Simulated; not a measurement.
# La3Br3Ga, a composed functional: a self-consistent calculation at fixed positions

Program: an electronic-structure code (development build), plane waves with its own PAW datasets. The cell is strained, with displaced atoms. It was generated, and needn't be a real material.

## Input

Lengths are in Å, energies in eV and positions fractional. Keys for the starting density, mixing and convergence are left out.

```yaml
crystal:
  lattice:
    - [6.184943, -0.079236, 0.015865]
    - [-0.079236, 6.006644, 0.024547]
    - [0.015865, 0.024547, 5.936707]
  atoms:
    - { symbol: La, position: [0.494164, 0.503251, 0.005688] }
    - { symbol: La, position: [0.990104, 0.505878, 0.522083] }
    - { symbol: La, position: [0.494891, 0.984727, 0.52728] }
    - { symbol: Br, position: [0.488465, 0.003619, 0.009594] }
    - { symbol: Br, position: [0.971049, 0.493962, 0.992825] }
    - { symbol: Br, position: [0.999022, 0.996255, 0.517309] }
    - { symbol: Ga, position: [0.508349, 0.503679, 0.505748] }
kpoints:
  mp_grid: { grid: [3, 3, 3], shift: [0.0, 0.5, 0.5] }
magnetization:
  spin_polarized: false
scf:
  occupations: { method: fermi_dirac, width: 0.091 }
  lower_state_search: "off"
hamiltonian:
  pseudopotentials: { kind: paw }
  xc: { exchange: r2scan, correlation: pbe }
basis:
  ecutwfc: 500
```

## Result

- Free energy: -30970.1660 eV per cell, -4424.3094 eV per atom (its zero depends on the PAW datasets)
- Energy extrapolated to zero smearing: -30970.1387 eV per cell
- Valence electrons: 67
- k-points at the start of the run: 14
- Spin: not polarised

Electrons near each atom are the smooth valence density's integral over a sphere (radii in Å: La 1.40, Br 1.40, Ga 1.40). The spheres may overlap, only waves up to 11 Å⁻¹ are summed, and the values aren't ionic charges.

| Atom | Electrons |
|---|---|
| La 1 | 8.21 |
| La 2 | 8.23 |
| La 3 | 8.22 |
| Br 4 | 6.26 |
| Br 5 | 6.24 |
| Br 6 | 6.22 |
| Ga 7 | 12.22 |

Long-wave Fourier components of the smooth valence density, as its integral over the cell times exp(-iG·r), in electrons:

| h k l | d, Å | Re | Im |
|---|---|---|---|
| 1 0 0 | 6.183 | -14.7 | 1.25 |
| 0 1 0 | 6.005 | -14.6 | 1.34 |
| 0 0 1 | 5.936 | -14.3 | 3.21 |
| 1 -1 0 | 4.365 | 0.08 | -1.38 |
| 1 0 1 | 4.294 | -0.09 | 0.08 |
| 1 0 -1 | 4.271 | 0.16 | -1.09 |
| 1 1 0 | 4.253 | 0.30 | -2.79 |
| 0 1 1 | 4.239 | 0.11 | -1.33 |
| 0 1 -1 | 4.204 | 0.47 | -1.34 |
| 1 -1 -1 | 3.520 | -6.00 | 0.88 |
| 1 -1 1 | 3.513 | -5.91 | -1.01 |
| 1 1 1 | 3.473 | -5.72 | -0.44 |
| 1 1 -1 | 3.442 | -6.05 | 1.39 |
| 2 0 0 | 3.092 | 30.6 | 1.66 |

This state isn't known to be the ground state.
